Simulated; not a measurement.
# AuPbCe, PBE: a self-consistent calculation at fixed positions

Program: an electronic-structure code (development build), plane waves with its own PAW datasets. The cell is a known structure type with other elements put in, then strained and with its atoms displaced. It was generated, and needn't be a real material.

## Input

Lengths are in Å, energies in eV and positions fractional. Keys for the starting density, mixing and convergence are left out.

```yaml
crystal:
  lattice:
    - [0.004518, 3.421778, 3.398378]
    - [3.429932, -0.049951, 3.452846]
    - [3.371732, 3.418047, 0.008249]
  atoms:
    - { symbol: Au, position: [0.207106, 0.266239, 0.326392] }
    - { symbol: Pb, position: [0.915089, 0.105628, 0.987288] }
    - { symbol: Ce, position: [0.418786, 0.533848, 0.540145] }
kpoints:
  mp_grid: { grid: [5, 5, 5], shift: [0.0, 0.0, 0.5] }
magnetization:
  spin_polarized: false
scf:
  occupations: { method: fermi_dirac }
  lower_state_search: "off"
hamiltonian:
  pseudopotentials: { kind: paw }
  xc: pbe
basis:
  ecutwfc: 420
```

## Result

- Free energy: -31632.3617 eV per cell, -10544.1206 eV per atom (its zero depends on the PAW datasets)
- Energy extrapolated to zero smearing: -31632.2352 eV per cell
- Valence electrons: 45
- k-points at the start of the run: 63
- Spin: not polarised

Electrons near each atom are the smooth valence density's integral over a sphere (radii in Å: Au 1.40, Pb 1.40, Ce 1.40). The spheres may overlap, only waves up to 11 Å⁻¹ are summed, and the values aren't ionic charges.

| Atom | Electrons |
|---|---|
| Au 1 | 18.09 |
| Pb 2 | 12.23 |
| Ce 3 | 9.40 |

Long-wave Fourier components of the smooth valence density, as its integral over the cell times exp(-iG·r), in electrons:

| h k l | d, Å | Re | Im |
|---|---|---|---|
| 0 1 0 | 4.013 | -0.50 | -18.8 |
| 1 1 1 | 3.937 | 7.27 | 12.7 |
| 1 0 0 | 3.929 | 6.20 | -12.1 |
| 0 0 1 | 3.923 | -3.46 | -10.2 |
| 1 0 1 | 3.444 | -0.32 | 9.06 |
| 1 1 0 | 3.421 | 0.91 | -1.61 |
| 0 1 1 | 3.398 | 1.18 | 0.00 |
| 0 1 -1 | 2.443 | 16.0 | -0.32 |
| 1 -1 0 | 2.438 | 13.1 | 10.7 |
| 1 2 1 | 2.433 | 15.8 | -8.02 |
| 2 1 1 | 2.411 | 16.7 | 3.74 |
| 1 1 2 | 2.400 | 14.9 | -6.99 |
| 1 0 -1 | 2.389 | 13.8 | 10.7 |
| 1 -1 1 | 2.093 | -1.26 | -3.92 |

This state isn't known to be the ground state.
